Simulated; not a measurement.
# Pt6Gd2, PBE: a self-consistent calculation at fixed positions

Program: an electronic-structure code (development build), plane waves with its own PAW datasets. The cell is disordered. It was generated, and needn't be a real material.

## Input

Lengths are in Å, energies in eV and positions fractional. Keys for the starting density, mixing and convergence are left out.

```yaml
crystal:
  lattice:
    - [5.069516, 1.098326, -1.106632]
    - [0.164058, 5.592348, -0.389696]
    - [-0.546418, -0.118526, 5.31379]
  atoms:
    - { symbol: Pt, position: [0.138802, 0.495829, 0.9883] }
    - { symbol: Pt, position: [0.074956, 0.107813, 0.123163] }
    - { symbol: Pt, position: [0.857974, 0.186211, 0.47788] }
    - { symbol: Pt, position: [0.664136, 0.391848, 0.889035] }
    - { symbol: Pt, position: [0.794954, 0.86568, 0.788155] }
    - { symbol: Pt, position: [0.336249, 0.125662, 0.756993] }
    - { symbol: Gd, position: [0.201733, 0.63658, 0.520149] }
    - { symbol: Gd, position: [0.579625, 0.784887, 0.238923] }
kpoints:
  mp_grid: { grid: [4, 4, 4], shift: [0.5, 0.0, 0.5] }
magnetization:
  spin_polarized: false
scf:
  occupations: { method: fermi_dirac }
  lower_state_search: "off"
hamiltonian:
  pseudopotentials: { kind: paw }
  xc: pbe
basis:
  ecutwfc: 420
```

## Result

- Free energy: -93789.8104 eV per cell, -11723.7263 eV per atom (its zero depends on the PAW datasets)
- Energy extrapolated to zero smearing: -93788.9761 eV per cell
- Valence electrons: 144
- k-points at the start of the run: 32
- Spin: not polarised

Electrons near each atom are the smooth valence density's integral over a sphere (radii in Å: Pt 1.40, Gd 1.40). The spheres may overlap, only waves up to 11 Å⁻¹ are summed, and the values aren't ionic charges.

| Atom | Electrons |
|---|---|
| Pt 1 | 17.36 |
| Pt 2 | 17.41 |
| Pt 3 | 17.13 |
| Pt 4 | 17.32 |
| Pt 5 | 17.34 |
| Pt 6 | 17.37 |
| Gd 7 | 16.05 |
| Gd 8 | 16.04 |

Long-wave Fourier components of the smooth valence density, as the integral over the cell of the density times exp(-iG·r), in electrons:

| h k l | d, Å | Re | Im |
|---|---|---|---|
| 0 1 0 | 5.431 | 5.17 | -7.32 |
| 0 0 1 | 5.079 | 13.1 | 15.0 |
| 1 0 0 | 4.905 | 12.5 | 0.88 |
| 1 0 -1 | 4.208 | 2.25 | 3.98 |
| 1 1 0 | 4.151 | 0.26 | -1.05 |
| 0 1 -1 | 3.744 | -16.2 | -5.57 |
| 1 1 -1 | 3.737 | 7.77 | 1.09 |
| 0 1 1 | 3.676 | 0.78 | -8.48 |
| 1 -1 0 | 3.281 | 3.26 | 19.3 |
| 1 0 1 | 3.098 | -2.82 | -4.73 |
| 1 -1 -1 | 3.027 | -7.81 | -10.5 |
| 1 1 1 | 2.863 | -33.6 | -12.8 |
| 0 2 0 | 2.715 | -4.11 | -12.0 |
| 1 2 0 | 2.651 | -25.1 | -31.3 |

This state isn't known to be the ground state. Spin polarisation was switched off, and a magnetic state may lie much lower.
